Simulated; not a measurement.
# YNaS2, a composed functional: a self-consistent calculation at fixed positions

Program: an electronic-structure code (development build), plane waves with its own PAW datasets. The cell is a known structure type with other elements put in, at an estimated volume. It was generated, and needn't be a real material.

## Input

Lengths are in Å, energies in eV and positions fractional. Keys for the starting density, mixing and convergence are left out.

```yaml
crystal:
  lattice:
    - [3.80387, 0.0, 0.0]
    - [-1.901935, 3.29425, 0.0]
    - [0.0, -2.196164, 6.899736]
  atoms:
    - { symbol: "Y", position: [0.5, 0.0, 0.5] }
    - { symbol: Na, position: [0.0, 0.0, 0.0] }
    - { symbol: S, position: [0.23444, 0.46888, 0.70332] }
    - { symbol: S, position: [0.76556, 0.53112, 0.29668] }
kpoints:
  mp_grid: { grid: [3, 4, 2], shift: [0, 0, 0] }
magnetization:
  spin_polarized: false
scf:
  occupations: { method: fermi_dirac, width: 0.0244 }
hamiltonian:
  pseudopotentials: { kind: paw }
  xc:
    exchange: pbe
    correlation: pbe
    exx: [{ coeff: 0.276, omega: 1.054 }, { coeff: 0.08 }]
basis:
  ecutwfc: 420
```

## Result

The hybrid ran on the mesh above. Its free energy and density were then corrected to a 6×6×3 mesh, by adding the change that a PBE run showed between the two meshes.

- Free energy: -7149.8095 eV per cell, -1787.4524 eV per atom (its zero depends on the PAW datasets)
- Valence electrons: 32
- k-points at the start of the run: 14
- Spin: not polarised

Electrons near each atom are the smooth valence density's integral over a sphere (radii in Å: Y 1.40, Na 1.40, S 1.32). The spheres may overlap, only waves up to 11 Å⁻¹ are summed, and the values aren't ionic charges.

| Atom | Electrons |
|---|---|
| Y 1 | 9.06 |
| Na 2 | 8.21 |
| S 3 | 5.52 |
| S 4 | 5.52 |

Long-wave Fourier components of the smooth valence density, as its integral over the cell times exp(-iG·r), in electrons:

| h k l | d, Å | Re | Im |
|---|---|---|---|
| 0 0 1 | 6.900 | -4.00 | 0.00 |
| 0 0 2 | 3.450 | 7.49 | 0.00 |
| 0 1 -1 | 3.253 | 1.77 | 0.00 |
| 1 0 0 | 3.253 | 1.77 | 0.00 |
| 1 -1 0 | 3.253 | 1.78 | 0.00 |
| 0 1 0 | 3.139 | 6.56 | 0.00 |
| 1 0 -1 | 3.139 | 6.56 | 0.00 |
| 1 -1 1 | 3.139 | 6.56 | 0.00 |
| 0 1 -2 | 2.779 | 15.6 | 0.00 |
| 1 0 1 | 2.779 | 15.6 | 0.00 |
| 1 -1 -1 | 2.779 | 15.6 | 0.00 |
| 0 1 1 | 2.578 | 3.76 | 0.00 |
| 1 0 -2 | 2.578 | 3.76 | 0.00 |
| 1 -1 2 | 2.578 | 3.76 | 0.00 |

This state isn't known to be the ground state.
